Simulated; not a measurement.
# Cl9Mn3Cs3, a composed functional: a self-consistent calculation at fixed positions

Program: an electronic-structure code (development build), plane waves with its own PAW datasets. The cell is a slab in vacuum. It was generated, and needn't be a real material.

## Input

Lengths are in Å, energies in eV and positions fractional. Keys for the starting density, mixing and convergence are left out.

```yaml
crystal:
  lattice:
    - [7.592937, 0.0, 0.0]
    - [-3.821181, -9.695078, 0.0]
    - [0.0, 0.0, 18.926223]
  atoms:
    - { symbol: Cl, position: [0.403133, 0.349953, 0.28622] }
    - { symbol: Cl, position: [0.917974, 0.343193, 0.304096] }
    - { symbol: Cl, position: [0.182377, 0.396938, 0.130635] }
    - { symbol: Cl, position: [0.286102, 0.136848, 0.053109] }
    - { symbol: Cl, position: [0.766537, 0.135905, 0.052965] }
    - { symbol: Cl, position: [0.542538, 0.032385, 0.227944] }
    - { symbol: Mn, position: [0.116189, 0.32664, 0.034518] }
    - { symbol: Mn, position: [0.419389, 0.825516, 0.296237] }
    - { symbol: Cs, position: [0.995015, 0.016895, 0.208836] }
    - { symbol: Cl, position: [0.089079, 0.701477, 0.243913] }
    - { symbol: Cl, position: [0.526811, 0.685318, 0.231605] }
    - { symbol: Cl, position: [0.865268, 0.788569, 0.071558] }
    - { symbol: Cs, position: [0.704537, 0.40235, 0.142898] }
    - { symbol: Mn, position: [0.260619, 0.487999, 0.2785] }
    - { symbol: Cs, position: [0.373322, 0.807848, 0.074986] }
kpoints:
  mp_grid: { grid: [3, 2, 1], shift: [0.5, 0.5, 0.0] }
magnetization:
  spin_polarized: false
scf:
  occupations: { method: fermi_dirac, width: 0.0113 }
  lower_state_search: "off"
hamiltonian:
  pseudopotentials: { kind: paw }
  xc:
    exchange: { pbe: { weight: 1.0, kappa: 0.596, mu: 0.2201 } }
    correlation: pbe
basis:
  ecutwfc: 420
```

## Result

- Free energy: -38383.8314 eV per cell, -2558.9221 eV per atom (its zero depends on the PAW datasets)
- Energy extrapolated to zero smearing: -38383.8066 eV per cell
- Valence electrons: 135
- k-points at the start of the run: 3
- Spin: not polarised

Electrons near each atom are the smooth valence density's integral over a sphere (radii in Å: Cl 1.28, Mn 1.40, Cs 1.40). The spheres may overlap, only waves up to 11 Å⁻¹ are summed, and the values aren't ionic charges.

| Atom | Electrons |
|---|---|
| Cl 1 | 6.25 |
| Cl 2 | 6.11 |
| Cl 3 | 6.39 |
| Cl 4 | 6.09 |
| Cl 5 | 6.10 |
| Cl 6 | 6.15 |
| Mn 7 | 14.34 |
| Mn 8 | 14.05 |
| Cs 9 | 6.67 |
| Cl 10 | 6.10 |
| Cl 11 | 6.19 |
| Cl 12 | 6.14 |
| Cs 13 | 6.67 |
| Mn 14 | 14.20 |
| Cs 15 | 6.66 |

Long-wave Fourier components of the smooth valence density, as its integral over the cell times exp(-iG·r), in electrons:

| h k l | d, Å | Re | Im |
|---|---|---|---|
| 0 0 1 | 18.926 | 45.1 | -97.4 |
| 0 1 0 | 9.695 | -10.6 | -6.49 |
| 0 0 2 | 9.463 | -32.5 | -27.9 |
| 0 1 1 | 8.629 | 8.18 | -3.43 |
| 0 1 -1 | 8.629 | -0.77 | -25.6 |
| 1 -1 0 | 7.076 | -8.56 | 36.3 |
| 1 0 0 | 7.064 | -2.87 | -29.1 |
| 0 1 2 | 6.772 | 2.61 | -24.6 |
| 0 1 -2 | 6.772 | 18.8 | -15.0 |
| 1 -1 1 | 6.628 | 31.8 | 17.8 |
| 1 -1 -1 | 6.628 | -19.1 | -2.26 |
| 1 0 1 | 6.618 | -9.12 | 6.08 |
| 1 0 -1 | 6.618 | 34.1 | -14.1 |
| 0 0 3 | 6.309 | 25.2 | 12.3 |

This state isn't known to be the ground state.
